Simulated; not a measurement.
# C2O10Ru2Na2, PBEsol: a self-consistent calculation at fixed positions

Program: an electronic-structure code (development build), plane waves with its own PAW datasets. The cell is a known structure type with other elements put in, then strained and with its atoms displaced. It was generated, and needn't be a real material.

## Input

Lengths are in Å, energies in eV and positions fractional. Keys for the starting density, mixing and convergence are left out.

```yaml
crystal:
  lattice:
    - [4.72681, 0.001392, -0.029223]
    - [0.003062, 10.409171, 0.047443]
    - [-0.026286, 0.019404, 4.279648]
  atoms:
    - { symbol: C, position: [0.988283, 0.512226, 0.43987] }
    - { symbol: C, position: [0.517456, 0.00396, 0.524091] }
    - { symbol: O, position: [0.257882, 0.996615, 0.709936] }
    - { symbol: O, position: [0.736966, 0.488604, 0.290315] }
    - { symbol: O, position: [0.754469, 0.994178, 0.684389] }
    - { symbol: O, position: [0.240152, 0.502226, 0.280947] }
    - { symbol: O, position: [0.014024, 0.799306, 0.246] }
    - { symbol: O, position: [0.516179, 0.296669, 0.731827] }
    - { symbol: O, position: [0.010625, 0.198661, 0.241058] }
    - { symbol: O, position: [0.490743, 0.694627, 0.752884] }
    - { symbol: O, position: [0.511534, 0.994672, 0.248522] }
    - { symbol: O, position: [0.034077, 0.501159, 0.767967] }
    - { symbol: Ru, position: [0.004874, 0.989445, 0.246929] }
    - { symbol: Ru, position: [0.503712, 0.500698, 0.753462] }
    - { symbol: Na, position: [0.007287, 0.247949, 0.767172] }
    - { symbol: Na, position: [0.503334, 0.748136, 0.231819] }
kpoints:
  mp_grid: { grid: [4, 2, 4], shift: [0.0, 0.0, 0.5] }
magnetization:
  spin_polarized: false
scf:
  occupations: { method: fermi_dirac, width: 0.0671 }
  lower_state_search: "off"
hamiltonian:
  pseudopotentials: { kind: paw }
  xc: pbesol
basis:
  ecutwfc: 420
```

## Result

- Free energy: -20669.3953 eV per cell, -1291.8372 eV per atom (its zero depends on the PAW datasets)
- Energy extrapolated to zero smearing: -20669.2600 eV per cell
- Valence electrons: 118
- k-points at the start of the run: 16
- Spin: not polarised

Electrons near each atom are the smooth valence density's integral over a sphere (radii in Å: C 1.06, O 0.95, Ru 1.40, Na 1.40). The spheres may overlap, only waves up to 11 Å⁻¹ are summed, and the values aren't ionic charges.

| Atom | Electrons |
|---|---|
| C 1 | 4.91 |
| C 2 | 5.79 |
| O 3 | 5.61 |
| O 4 | 5.72 |
| O 5 | 5.82 |
| O 6 | 5.70 |
| O 7 | 5.41 |
| O 8 | 5.34 |
| O 9 | 5.38 |
| O 10 | 5.44 |
| O 11 | 6.04 |
| O 12 | 5.67 |
| Ru 13 | 14.73 |
| Ru 14 | 14.70 |
| Na 15 | 8.47 |
| Na 16 | 8.45 |

Long-wave Fourier components of the smooth valence density, as its integral over the cell times exp(-iG·r), in electrons:

| h k l | d, Å | Re | Im |
|---|---|---|---|
| 0 1 0 | 10.409 | -0.05 | 1.38 |
| 0 2 0 | 5.204 | 30.9 | 1.51 |
| 1 0 0 | 4.726 | -0.29 | -1.16 |
| 1 1 0 | 4.305 | 15.9 | -13.3 |
| 1 -1 0 | 4.303 | 14.3 | 14.6 |
| 0 0 1 | 4.279 | -8.16 | -0.92 |
| 0 1 1 | 3.971 | 13.4 | -18.2 |
| 0 1 -1 | 3.945 | -16.4 | 18.9 |
| 1 2 0 | 3.500 | -1.81 | 1.32 |
| 1 -2 0 | 3.498 | 0.84 | -0.92 |
| 0 3 0 | 3.470 | -0.02 | 3.70 |
| 0 2 1 | 3.320 | -7.80 | -1.02 |
| 0 2 -1 | 3.291 | -11.9 | 0.18 |
| 1 0 -1 | 3.192 | 0.88 | 15.1 |

This state isn't known to be the ground state.
